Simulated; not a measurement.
# Mg15In16, r2SCAN: a self-consistent calculation at fixed positions

Program: an electronic-structure code (development build), plane waves with its own PAW datasets. The cell is a crystal's, with a point defect. It was generated, and needn't be a real material.

## Input

Lengths are in Å, energies in eV and positions fractional. Keys for the starting density, mixing and convergence are left out.

```yaml
crystal:
  lattice:
    - [9.334837, 0.031397, 0.019595]
    - [0.031397, 9.106665, 0.057643]
    - [0.01879, 0.055277, 8.717644]
  atoms:
    - { symbol: Mg, position: [0.037418, 0.238799, 0.247602] }
    - { symbol: Mg, position: [0.993394, 0.258617, 0.760718] }
    - { symbol: Mg, position: [0.995634, 0.785423, 0.694787] }
    - { symbol: Mg, position: [0.985714, 0.737643, 0.239172] }
    - { symbol: Mg, position: [0.491422, 0.259318, 0.248473] }
    - { symbol: Mg, position: [0.507776, 0.264922, 0.739626] }
    - { symbol: Mg, position: [0.506266, 0.727503, 0.725292] }
    - { symbol: Mg, position: [0.480408, 0.75515, 0.228697] }
    - { symbol: Mg, position: [0.235825, 0.02682, 0.299554] }
    - { symbol: Mg, position: [0.259377, 0.486026, 0.749011] }
    - { symbol: Mg, position: [0.242708, 0.486138, 0.252829] }
    - { symbol: Mg, position: [0.739217, 0.015635, 0.258242] }
    - { symbol: Mg, position: [0.763362, 0.012364, 0.731707] }
    - { symbol: Mg, position: [0.737703, 0.474519, 0.792179] }
    - { symbol: Mg, position: [0.729891, 0.484369, 0.212979] }
    - { symbol: In, position: [0.017958, 0.008531, 0.033675] }
    - { symbol: In, position: [0.997946, 0.012025, 0.531416] }
    - { symbol: In, position: [0.004785, 0.495584, 0.474341] }
    - { symbol: In, position: [0.002421, 0.519705, 0.012831] }
    - { symbol: In, position: [0.497611, 0.991798, 0.958299] }
    - { symbol: In, position: [0.495417, 0.991603, 0.496721] }
    - { symbol: In, position: [0.487459, 0.473175, 0.469835] }
    - { symbol: In, position: [0.463932, 0.450766, 0.016345] }
    - { symbol: In, position: [0.264697, 0.222743, 0.484286] }
    - { symbol: In, position: [0.221783, 0.26246, 0.985815] }
    - { symbol: In, position: [0.240986, 0.755181, 0.987676] }
    - { symbol: In, position: [0.262239, 0.719123, 0.494808] }
    - { symbol: In, position: [0.743595, 0.269559, 0.505503] }
    - { symbol: In, position: [0.795659, 0.231391, 0.99444] }
    - { symbol: In, position: [0.749869, 0.728506, 0.005468] }
    - { symbol: In, position: [0.772208, 0.756182, 0.509047] }
kpoints:
  mp_grid: { grid: [2, 2, 2], shift: [0.0, 0.0, 0.5] }
magnetization:
  spin_polarized: false
scf:
  occupations: { method: fermi_dirac, width: 0.0641 }
  lower_state_search: "off"
hamiltonian:
  pseudopotentials: { kind: paw }
  xc: r2scan
basis:
  ecutwfc: 500
```

## Result

- Free energy: -118683.8724 eV per cell, -3828.5120 eV per atom (its zero depends on the PAW datasets)
- Energy extrapolated to zero smearing: -118683.7746 eV per cell
- Valence electrons: 358
- k-points at the start of the run: 4
- Spin: not polarised

Electrons near each atom are the smooth valence density's integral over a sphere (radii in Å: Mg 1.40, In 1.40). The spheres may overlap, only waves up to 11 Å⁻¹ are summed, and the values aren't ionic charges.

| Atom | Electrons |
|---|---|
| Mg 1 | 8.97 |
| Mg 2 | 8.89 |
| Mg 3 | 8.96 |
| Mg 4 | 8.85 |
| Mg 5 | 8.96 |
| Mg 6 | 8.86 |
| Mg 7 | 8.77 |
| Mg 8 | 8.76 |
| Mg 9 | 9.03 |
| Mg 10 | 8.83 |
| Mg 11 | 8.95 |
| Mg 12 | 8.76 |
| Mg 13 | 8.87 |
| Mg 14 | 8.85 |
| Mg 15 | 8.83 |
| In 16 | 11.49 |
| In 17 | 11.57 |
| In 18 | 11.46 |
| In 19 | 11.52 |
| In 20 | 11.37 |
| In 21 | 11.46 |
| In 22 | 11.54 |
| In 23 | 11.57 |
| In 24 | 11.60 |
| In 25 | 11.54 |
| In 26 | 11.40 |
| In 27 | 11.48 |
| In 28 | 11.47 |
| In 29 | 11.55 |
| In 30 | 11.46 |
| In 31 | 11.49 |

Long-wave Fourier components of the smooth valence density, as the integral over the cell of the density times exp(-iG·r), in electrons:

| h k l | d, Å | Re | Im |
|---|---|---|---|
| 1 0 0 | 9.335 | 4.45 | 1.53 |
| 0 1 0 | 9.106 | -11.7 | -12.5 |
| 0 0 1 | 8.717 | -2.75 | -11.9 |
| 1 1 0 | 6.540 | 3.57 | 12.2 |
| 1 -1 0 | 6.496 | 8.50 | 9.10 |
| 1 0 1 | 6.384 | -8.79 | 0.76 |
| 1 0 -1 | 6.358 | 19.5 | 4.67 |
| 0 1 1 | 6.337 | -9.76 | -2.79 |
| 0 1 -1 | 6.258 | -7.38 | -2.16 |
| 1 1 1 | 5.262 | -7.12 | -1.99 |
| 1 -1 -1 | 5.224 | 8.97 | 8.16 |
| 1 1 -1 | 5.202 | 5.63 | -14.9 |
| 1 -1 1 | 5.194 | -11.2 | -0.13 |
| 2 0 0 | 4.667 | 9.17 | 6.12 |

This state isn't known to be the ground state.
